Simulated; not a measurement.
# Co2Si2Ho, PBE: a self-consistent calculation at fixed positions

Program: an electronic-structure code (development build), plane waves with its own PAW datasets. The cell is a known structure type with other elements put in, then strained and with its atoms displaced. It was generated, and needn't be a real material.

## Input

Lengths are in Å, energies in eV and positions fractional. Keys for the starting density, mixing and convergence are left out.

```yaml
crystal:
  lattice:
    - [-0.028982, 4.076253, -0.12226]
    - [3.898895, -0.028982, 0.051788]
    - [1.867511, 2.182859, -5.120014]
  atoms:
    - { symbol: Co, position: [0.720034, 0.216916, 0.538719] }
    - { symbol: Co, position: [0.276559, 0.771011, 0.51821] }
    - { symbol: Si, position: [0.381456, 0.378573, 0.23287] }
    - { symbol: Si, position: [0.636981, 0.649475, 0.772994] }
    - { symbol: Ho, position: [0.975098, 0.981449, 0.033361] }
kpoints:
  mp_grid: { grid: [5, 5, 4], shift: [0.0, 0.5, 0.0] }
magnetization:
  spin_polarized: false
scf:
  occupations: { method: fermi_dirac }
  lower_state_search: "off"
hamiltonian:
  pseudopotentials: { kind: paw }
  xc: pbe
basis:
  ecutwfc: 420
```

## Result

- Free energy: -22843.6090 eV per cell, -4568.7218 eV per atom (its zero depends on the PAW datasets)
- Energy extrapolated to zero smearing: -22843.2264 eV per cell
- Valence electrons: 63
- k-points at the start of the run: 51
- Spin: not polarised

Electrons near each atom are the smooth valence density's integral over a sphere (radii in Å: Co 1.39, Si 1.40, Ho 1.40). The spheres may overlap, only waves up to 11 Å⁻¹ are summed, and the values aren't ionic charges.

| Atom | Electrons |
|---|---|
| Co 1 | 16.78 |
| Co 2 | 16.72 |
| Si 3 | 3.56 |
| Si 4 | 3.78 |
| Ho 5 | 18.95 |

Long-wave Fourier components of the smooth valence density, as its integral over the cell times exp(-iG·r), in electrons:

| h k l | d, Å | Re | Im |
|---|---|---|---|
| 0 0 1 | 5.076 | -12.0 | 1.74 |
| 1 0 1 | 3.860 | 15.8 | -1.13 |
| 1 0 0 | 3.701 | 7.86 | 2.51 |
| 0 1 0 | 3.671 | 17.7 | 2.18 |
| 0 1 1 | 3.608 | 9.50 | -0.70 |
| 1 -1 0 | 2.834 | -9.65 | 1.26 |
| 1 1 1 | 2.796 | -8.59 | 3.55 |
| 1 0 2 | 2.684 | 11.7 | -2.92 |
| 0 1 -1 | 2.589 | 7.02 | 2.65 |
| 1 -1 1 | 2.542 | 34.2 | -6.70 |
| 0 0 2 | 2.538 | 30.9 | -12.8 |
| 1 0 -1 | 2.528 | 17.2 | 5.26 |
| 0 1 2 | 2.523 | 12.7 | -3.89 |
| 1 1 2 | 2.474 | 32.7 | -8.42 |

This state isn't known to be the ground state.
